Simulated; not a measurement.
# Ag3In3La3, r2SCAN: a self-consistent calculation at fixed positions

Program: an electronic-structure code (development build), plane waves with its own PAW datasets. The cell is a known structure type with other elements put in, at an estimated volume. It was generated, and needn't be a real material.

## Input

Lengths are in Å, energies in eV and positions fractional. Keys for the starting density, mixing and convergence are left out.

```yaml
crystal:
  lattice:
    - [2.474648, 4.286213, 0.0]
    - [-2.474648, 4.286213, 0.0]
    - [0.0, 0.0, 11.229904]
  atoms:
    - { symbol: Ag, position: [0.3333, 0.3334, 0.1849] }
    - { symbol: Ag, position: [0.3334, 0.3333, 0.8151] }
    - { symbol: In, position: [0.3333, 0.3334, 0.5] }
    - { symbol: La, position: [0.0, 0.0, 0.33333] }
    - { symbol: La, position: [0.0, 0.0, 0.66667] }
    - { symbol: La, position: [0.0, 0.0, 0.0] }
    - { symbol: Ag, position: [0.6667, 0.6666, 0.5] }
    - { symbol: In, position: [0.6667, 0.6666, 0.14605] }
    - { symbol: In, position: [0.6666, 0.6667, 0.85395] }
kpoints:
  mp_grid: { grid: [4, 4, 2], shift: [0.0, 0.0, 0.0] }
magnetization:
  spin_polarized: false
scf:
  occupations: { method: fermi_dirac }
  lower_state_search: "off"
hamiltonian:
  pseudopotentials: { kind: paw }
  xc: r2scan
basis:
  ecutwfc: 500
```

## Result

- Free energy: -58446.1726 eV per cell, -6494.0192 eV per atom (its zero depends on the PAW datasets)
- Energy extrapolated to zero smearing: -58446.0852 eV per cell
- Valence electrons: 129
- k-points at the start of the run: 20
- Spin: not polarised

Electrons near each atom are the smooth valence density's integral over a sphere (radii in Å: Ag 1.40, In 1.40, La 1.40). The spheres may overlap, only waves up to 11 Å⁻¹ are summed, and the values aren't ionic charges.

| Atom | Electrons |
|---|---|
| Ag 1 | 18.10 |
| Ag 2 | 18.10 |
| In 3 | 11.57 |
| La 4 | 8.14 |
| La 5 | 8.14 |
| La 6 | 8.19 |
| Ag 7 | 18.11 |
| In 8 | 11.57 |
| In 9 | 11.57 |

Long-wave Fourier components of the smooth valence density, as the integral over the cell of the density times exp(-iG·r), in electrons:

| h k l | d, Å | Re | Im |
|---|---|---|---|
| 0 0 1 | 11.230 | -1.07 | 0.00 |
| 0 0 2 | 5.615 | -0.94 | 0.00 |
| 0 1 0 | 4.286 | -18.8 | -4.92 |
| 1 0 0 | 4.286 | -18.8 | -4.92 |
| 1 1 0 | 4.286 | -18.8 | 4.92 |
| 0 1 1 | 4.004 | 0.54 | -5.22 |
| 0 1 -1 | 4.004 | 0.54 | -5.24 |
| 1 0 1 | 4.004 | 0.53 | -5.24 |
| 1 0 -1 | 4.004 | 0.53 | -5.22 |
| 1 1 1 | 4.004 | 0.54 | 5.23 |
| 1 1 -1 | 4.004 | 0.54 | 5.23 |
| 0 0 3 | 3.743 | -51.2 | 0.00 |
| 0 1 2 | 3.407 | 0.50 | 17.2 |
| 0 1 -2 | 3.407 | 0.50 | 17.1 |

This state isn't known to be the ground state.
